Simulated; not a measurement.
# Cl2, PBE: a self-consistent calculation at fixed positions

Program: an electronic-structure code (development build), plane waves with its own PAW datasets. The system is an isolated atom, molecule or cluster in a periodic box.

## Input

Lengths are in Å, energies in eV and positions fractional. Keys for the starting density, mixing and convergence are left out.

```yaml
crystal:
  lattice:
    - [9.419014, 0.0, 0.0]
    - [0.0, 8.933787, 0.0]
    - [0.0, 0.0, 8.563247]
  atoms:
    - { symbol: Cl, position: [0.670094, 0.288937, 0.139505] }
    - { symbol: Cl, position: [0.783401, 0.461945, 0.352206] }
kpoints:
  mp_grid: { grid: [1, 1, 1], shift: [0.0, 0.0, 0.0] }
magnetization:
  spin_polarized: false
scf:
  occupations: { method: fermi_dirac }
  lower_state_search: "off"
hamiltonian:
  pseudopotentials: { kind: paw }
  xc: pbe
basis:
  ecutwfc: 420
```

## Result

- Free energy: -2157.4320 eV per cell, -1078.7160 eV per atom (its zero depends on the PAW datasets)
- Energy extrapolated to zero smearing: -2157.3876 eV per cell
- Valence electrons: 14
- k-points at the start of the run: 1
- Spin: not polarised

Electrons near each atom are the smooth valence density's integral over a sphere (radii in Å: Cl 1.28). The spheres may overlap, only waves up to 11 Å⁻¹ are summed, and the values aren't ionic charges.

| Atom | Electrons |
|---|---|
| Cl 1 | 5.84 |
| Cl 2 | 5.84 |

Long-wave Fourier components of the smooth valence density, as its integral over the cell times exp(-iG·r), in electrons:

| h k l | d, Å | Re | Im |
|---|---|---|---|
| 1 0 0 | 9.419 | -1.77 | 12.0 |
| 0 1 0 | 8.934 | -7.82 | -7.78 |
| 0 0 1 | 8.563 | 0.26 | -10.1 |
| 1 1 0 | 6.482 | 6.00 | -4.49 |
| 1 -1 0 | 6.482 | -6.92 | -9.36 |
| 1 0 1 | 6.336 | 6.16 | 1.07 |
| 1 0 -1 | 6.336 | -11.1 | -1.34 |
| 0 1 1 | 6.182 | -3.07 | 2.93 |
| 0 1 -1 | 6.182 | 7.93 | -8.40 |
| 1 1 1 | 5.168 | -0.07 | -0.09 |
| 1 1 -1 | 5.168 | 6.50 | 8.23 |
| 1 -1 1 | 5.168 | -7.86 | 5.50 |
| 1 -1 -1 | 5.168 | 5.66 | -4.41 |
| 2 0 0 | 4.710 | -7.49 | -2.25 |

This state isn't known to be the ground state.
